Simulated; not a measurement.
# Ta2O5, LDA: a self-consistent calculation at fixed positions

Program: an electronic-structure code (development build), plane waves with its own PAW datasets. The cell matches entry 2102124 of the Crystallography Open Database, at 1.000 times its volume per atom.

## Input

Lengths are in Å, energies in eV and positions fractional. Keys for the starting density, mixing and convergence are left out.

```yaml
crystal:
  lattice:
    - [2.6126, 2.34955, 0.0]
    - [2.6126, -2.34955, 0.0]
    - [1.82822, 0.0, -5.56057]
  atoms:
    - { symbol: Ta, position: [0.2172, 0.2172, 0.7304] }
    - { symbol: Ta, position: [0.7828, 0.7828, 0.2696] }
    - { symbol: O, position: [0.353, 0.025, 0.066] }
    - { symbol: O, position: [0.975, 0.647, 0.934] }
    - { symbol: O, position: [0.771, 0.409, 0.677] }
    - { symbol: O, position: [0.591, 0.229, 0.323] }
    - { symbol: O, position: [0.201, 0.799, 0.5] }
kpoints:
  mp_grid: { grid: [5, 5, 3], shift: [0.0, 0.0, 0.5] }
magnetization:
  spin_polarized: false
scf:
  occupations: { method: gaussian, width: 0.0217 }
  lower_state_search: "off"
hamiltonian:
  pseudopotentials: { kind: paw }
  xc: lda
basis:
  ecutwfc: 420
```

## Result

- Free energy: -22143.3558 eV per cell, -3163.3365 eV per atom (its zero depends on the PAW datasets)
- Energy extrapolated to zero smearing: -22143.3558 eV per cell
- Valence electrons: 56
- k-points at the start of the run: 24
- Spin: not polarised

Electrons near each atom are the smooth valence density's integral over a sphere (radii in Å: Ta 1.40, O 0.95). The spheres may overlap, only waves up to 11 Å⁻¹ are summed, and the values aren't ionic charges.

| Atom | Electrons |
|---|---|
| Ta 1 | 12.07 |
| Ta 2 | 12.07 |
| O 3 | 5.72 |
| O 4 | 5.72 |
| O 5 | 5.97 |
| O 6 | 5.97 |
| O 7 | 5.78 |

Long-wave Fourier components of the smooth valence density, as its integral over the cell times exp(-iG·r), in electrons:

| h k l | d, Å | Re | Im |
|---|---|---|---|
| 0 0 1 | 5.561 | -2.68 | 0.00 |
| 0 1 0 | 3.413 | 2.89 | 0.32 |
| 1 0 0 | 3.413 | 2.89 | -0.32 |
| 0 1 1 | 3.235 | 11.1 | -5.62 |
| 1 0 1 | 3.235 | 11.1 | 5.62 |
| 0 0 2 | 2.780 | -6.53 | 0.00 |
| 0 1 -1 | 2.665 | -6.44 | 7.64 |
| 1 0 -1 | 2.665 | -6.44 | -7.64 |
| 1 1 1 | 2.587 | -1.19 | 0.00 |
| 1 1 0 | 2.482 | -7.56 | 0.00 |
| 0 1 2 | 2.425 | -1.95 | 7.51 |
| 1 0 2 | 2.425 | -1.95 | -7.51 |
| 1 -1 0 | 2.350 | -1.93 | -14.2 |
| 1 1 2 | 2.229 | -3.52 | 0.00 |

This state isn't known to be the ground state.
